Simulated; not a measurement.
# Cs2Er2Zn2Te6, PBE: a self-consistent calculation at fixed positions

Program: an electronic-structure code (development build), plane waves with its own PAW datasets. The cell is a slab in vacuum. It was generated, and needn't be a real material.

## Input

Lengths are in Å, energies in eV and positions fractional. Keys for the starting density, mixing and convergence are left out.

```yaml
crystal:
  lattice:
    - [11.621954, 0.0, 0.0]
    - [0.066811, 8.662639, 0.0]
    - [0.0, 0.0, 20.52178323]
  atoms:
    - { symbol: Cs, position: [0.73379, 0.518283, 0.41419403] }
    - { symbol: Cs, position: [0.207895, 0.555532, 0.51826649] }
    - { symbol: Er, position: [0.997953, 0.070026, 0.58480849] }
    - { symbol: Er, position: [0.492021, 0.095126, 0.56719879] }
    - { symbol: Zn, position: [0.714037, 0.969451, 0.48644351] }
    - { symbol: Zn, position: [0.23214, 0.048245, 0.45379552] }
    - { symbol: Te, position: [0.948383, 0.801591, 0.48442428] }
    - { symbol: Te, position: [0.449267, 0.253156, 0.44728599] }
    - { symbol: Te, position: [0.046867, 0.262277, 0.43981571] }
    - { symbol: Te, position: [0.561272, 0.804304, 0.49366721] }
    - { symbol: Te, position: [0.75471, 0.198985, 0.57295939] }
    - { symbol: Te, position: [0.24207, 0.983934, 0.58580598] }
kpoints:
  mp_grid: { grid: [2, 2, 1], shift: [0.0, 0.0, 0.0] }
magnetization:
  spin_polarized: false
scf:
  occupations: { method: fermi_dirac, width: 0.052 }
  lower_state_search: "off"
hamiltonian:
  pseudopotentials: { kind: paw }
  xc: pbe
efield:
  axis: 3
  dipole_correction: true
  amplitude: -0.155
basis:
  ecutwfc: 420
```

## Result

- Free energy: -84036.9443 eV per cell, -7003.0787 eV per atom (its zero depends on the PAW datasets)
- Energy extrapolated to zero smearing: -84036.6357 eV per cell
- Valence electrons: 182
- k-points at the start of the run: 4
- Spin: not polarised

Electrons near each atom are the smooth valence density's integral over a sphere (radii in Å: Cs 1.40, Er 1.40, Zn 1.40, Te 1.40). The spheres may overlap, only waves up to 11 Å⁻¹ are summed, and the values aren't ionic charges.

| Atom | Electrons |
|---|---|
| Cs 1 | 6.68 |
| Cs 2 | 6.68 |
| Er 3 | 19.91 |
| Er 4 | 19.96 |
| Zn 5 | 11.24 |
| Zn 6 | 10.83 |
| Te 7 | 14.04 |
| Te 8 | 14.08 |
| Te 9 | 14.00 |
| Te 10 | 14.24 |
| Te 11 | 14.14 |
| Te 12 | 14.17 |

Long-wave Fourier components of the smooth valence density, as its integral over the cell times exp(-iG·r), in electrons:

| h k l | d, Å | Re | Im |
|---|---|---|---|
| 0 0 1 | 20.522 | -167 | 14.0 |
| 1 0 0 | 11.622 | 1.67 | 0.65 |
| 0 0 2 | 10.261 | 127 | -22.0 |
| 1 0 1 | 10.113 | 1.13 | 0.29 |
| 1 0 -1 | 10.113 | -1.50 | -2.79 |
| 0 1 0 | 8.663 | 70.7 | -32.3 |
| 0 1 1 | 7.981 | -58.9 | 51.3 |
| 0 1 -1 | 7.981 | -69.6 | 2.25 |
| 1 0 2 | 7.692 | -4.59 | 1.27 |
| 1 0 -2 | 7.692 | -2.53 | 4.61 |
| 1 1 0 | 6.971 | -8.12 | -4.74 |
| 1 -1 0 | 6.920 | 6.55 | -9.55 |
| 0 0 3 | 6.841 | -73.6 | 20.6 |
| 0 1 2 | 6.619 | 38.0 | -52.3 |

This state isn't known to be the ground state.
